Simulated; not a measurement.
# P10La2, a composed functional: a self-consistent calculation at fixed positions

Program: an electronic-structure code (development build), plane waves with its own PAW datasets. The cell is a slab in vacuum. It was generated, and needn't be a real material.

## Input

Lengths are in Å, energies in eV and positions fractional. Keys for the starting density, mixing and convergence are left out.

```yaml
crystal:
  lattice:
    - [5.652882, 0.0, 0.0]
    - [0.022228, -9.806639, 0.0]
    - [0.0, 0.0, 20.37031019]
  atoms:
    - { symbol: P, position: [0.388504, 0.253163, 0.57638871] }
    - { symbol: P, position: [0.295052, 0.749308, 0.48019666] }
    - { symbol: La, position: [0.094473, 0.257732, 0.41727396] }
    - { symbol: La, position: [0.833317, 0.749933, 0.42804873] }
    - { symbol: P, position: [0.809217, 0.05507, 0.48311942] }
    - { symbol: P, position: [0.892964, 0.530773, 0.57869212] }
    - { symbol: P, position: [0.899334, 0.972761, 0.58272604] }
    - { symbol: P, position: [0.800779, 0.4538, 0.47806721] }
    - { symbol: P, position: [0.415974, 0.09865, 0.51212987] }
    - { symbol: P, position: [0.298537, 0.597578, 0.55961538] }
    - { symbol: P, position: [0.264828, 0.920695, 0.56606782] }
    - { symbol: P, position: [0.410763, 0.405317, 0.50236947] }
kpoints:
  mp_grid: { grid: [3, 2, 1], shift: [0.5, 0.0, 0.0] }
magnetization:
  spin_polarized: false
scf:
  occupations: { method: fermi_dirac }
  lower_state_search: "off"
hamiltonian:
  pseudopotentials: { kind: paw }
  xc: { exchange: r2scan, correlation: pbe }
efield:
  axis: 3
  dipole_correction: true
  amplitude: -0.292
basis:
  ecutwfc: 500
```

## Result

- Free energy: -20119.9375 eV per cell, -1676.6615 eV per atom (its zero depends on the PAW datasets)
- Energy extrapolated to zero smearing: -20119.8481 eV per cell
- Valence electrons: 72
- k-points at the start of the run: 4
- Spin: not polarised

Electrons near each atom are the smooth valence density's integral over a sphere (radii in Å: P 1.39, La 1.40). The spheres may overlap, only waves up to 11 Å⁻¹ are summed, and the values aren't ionic charges.

| Atom | Electrons |
|---|---|
| P 1 | 4.85 |
| P 2 | 4.65 |
| La 3 | 8.22 |
| La 4 | 8.11 |
| P 5 | 4.60 |
| P 6 | 4.29 |
| P 7 | 4.52 |
| P 8 | 4.66 |
| P 9 | 4.98 |
| P 10 | 4.52 |
| P 11 | 4.63 |
| P 12 | 4.83 |

Long-wave Fourier components of the smooth valence density, as its integral over the cell times exp(-iG·r), in electrons:

| h k l | d, Å | Re | Im |
|---|---|---|---|
| 0 0 1 | 20.370 | -65.2 | -0.12 |
| 0 0 2 | 10.185 | 47.7 | 0.34 |
| 0 1 0 | 9.807 | -0.44 | -1.64 |
| 0 1 1 | 8.836 | -0.14 | 2.27 |
| 0 1 -1 | 8.836 | 1.11 | 0.44 |
| 0 1 2 | 7.064 | 0.21 | -2.24 |
| 0 1 -2 | 7.064 | -1.37 | 0.75 |
| 0 0 3 | 6.790 | -26.0 | -0.88 |
| 1 0 0 | 5.653 | 7.05 | -3.06 |
| 0 1 3 | 5.582 | 0.26 | 1.87 |
| 0 1 -3 | 5.582 | 0.98 | -1.32 |
| 1 0 1 | 5.447 | -2.62 | -1.27 |
| 1 0 -1 | 5.447 | -8.33 | 6.99 |
| 0 0 4 | 5.093 | 6.69 | 1.65 |

This state isn't known to be the ground state.
